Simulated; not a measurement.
# Sm4S4Ti4, PBE +U: a self-consistent calculation at fixed positions

Program: an electronic-structure code (development build), plane waves with its own PAW datasets. The cell is a known structure type with other elements put in, at an estimated volume. It was generated, and needn't be a real material.

## Input

Lengths are in Å, energies in eV and positions fractional. Keys for the starting density, mixing and convergence are left out.

```yaml
crystal:
  lattice:
    - [7.98026478, 0.0, 0.0]
    - [-1.99506619, 3.45555795, 0.0]
    - [0.0, -2.303702, 9.54461164]
  atoms:
    - { symbol: Sm, position: [0.19075, 0.763, 0.1445], spin: 5.0 }
    - { symbol: Sm, position: [0.69075, 0.763, 0.1445], spin: -5.0 }
    - { symbol: Sm, position: [0.30925, 0.237, 0.8555], spin: 5.0 }
    - { symbol: Sm, position: [0.80925, 0.237, 0.8555], spin: -5.0 }
    - { symbol: S, position: [0.15085, 0.6034, 0.9051] }
    - { symbol: S, position: [0.65085, 0.6034, 0.9051] }
    - { symbol: S, position: [0.34915, 0.3966, 0.0949] }
    - { symbol: S, position: [0.84915, 0.3966, 0.0949] }
    - { symbol: Ti, position: [0.05795, 0.2318, 0.3477], spin: 1.0 }
    - { symbol: Ti, position: [0.55795, 0.2318, 0.3477], spin: -1.0 }
    - { symbol: Ti, position: [0.44205, 0.7682, 0.6523], spin: 1.0 }
    - { symbol: Ti, position: [0.94205, 0.7682, 0.6523], spin: -1.0 }
kpoints:
  mp_grid: { grid: [3, 5, 2], shift: [0.5, 0.5, 0.0] }
magnetization:
  spin_polarized: true
scf:
  occupations: { method: fermi_dirac }
hamiltonian:
  pseudopotentials: { kind: paw }
  xc: pbe
  hubbard:
    projectors: all-electron-ortho-atomic
    sites:
      - { species: Sm, l: f, u_eff: 6.02 }
      - { species: Ti, l: d, u_eff: 6.34 }
basis:
  ecutwfc: 420
```

## Result

- Free energy: -46560.4702 eV per cell, -3880.0392 eV per atom (its zero depends on the PAW datasets)
- Energy extrapolated to zero smearing: -46560.4245 eV per cell
- Valence electrons: 136
- k-points at the start of the run: 16 (the crystal's symmetry wasn't imposed)
- Spin: collinear
- Total spin moment of the cell: about 0.0 μB

Electrons near each atom are the smooth valence density's integral over a sphere (radii in Å: Sm 1.40, S 1.32, Ti 1.40). The spheres may overlap, only waves up to 11 Å⁻¹ are summed, and the values aren't ionic charges. The spin moments are the program's own, from other spheres that don't overlap.

| Atom | Electrons | Spin moment, μB |
|---|---|---|
| Sm 1 | 14.69 | 5.42 |
| Sm 2 | 14.69 | -5.42 |
| Sm 3 | 14.69 | 5.42 |
| Sm 4 | 14.69 | -5.42 |
| S 5 | 6.13 | -0.02 |
| S 6 | 6.13 | 0.02 |
| S 7 | 6.13 | -0.02 |
| S 8 | 6.13 | 0.02 |
| Ti 9 | 10.70 | 2.37 |
| Ti 10 | 10.70 | -2.37 |
| Ti 11 | 10.70 | 2.37 |
| Ti 12 | 10.70 | -2.37 |

Long-wave Fourier components of the smooth valence density, as its integral over the cell times exp(-iG·r), in electrons:

| h k l | d, Å | Re | Im |
|---|---|---|---|
| 0 0 1 | 9.545 | 29.1 | 0.00 |
| 0 0 2 | 4.772 | -18.1 | 0.00 |
| 0 1 -1 | 3.431 | -9.27 | 0.00 |
| 2 0 0 | 3.431 | -9.26 | 0.00 |
| 2 -1 0 | 3.431 | -9.25 | 0.00 |
| 0 1 0 | 3.359 | -3.43 | 0.00 |
| 2 0 -1 | 3.359 | -3.45 | 0.00 |
| 2 -1 1 | 3.359 | -3.42 | 0.00 |
| 0 0 3 | 3.182 | -7.06 | 0.00 |
| 0 1 -2 | 3.112 | -62.8 | 0.01 |
| 2 0 1 | 3.112 | -62.8 | 0.00 |
| 2 -1 -1 | 3.112 | -62.8 | -0.01 |
| 0 1 1 | 2.959 | -7.02 | -0.01 |
| 2 0 -2 | 2.959 | -6.99 | 0.00 |

This state isn't known to be the ground state. An open f shell has many self-consistent states, and a run often ends in a higher one.
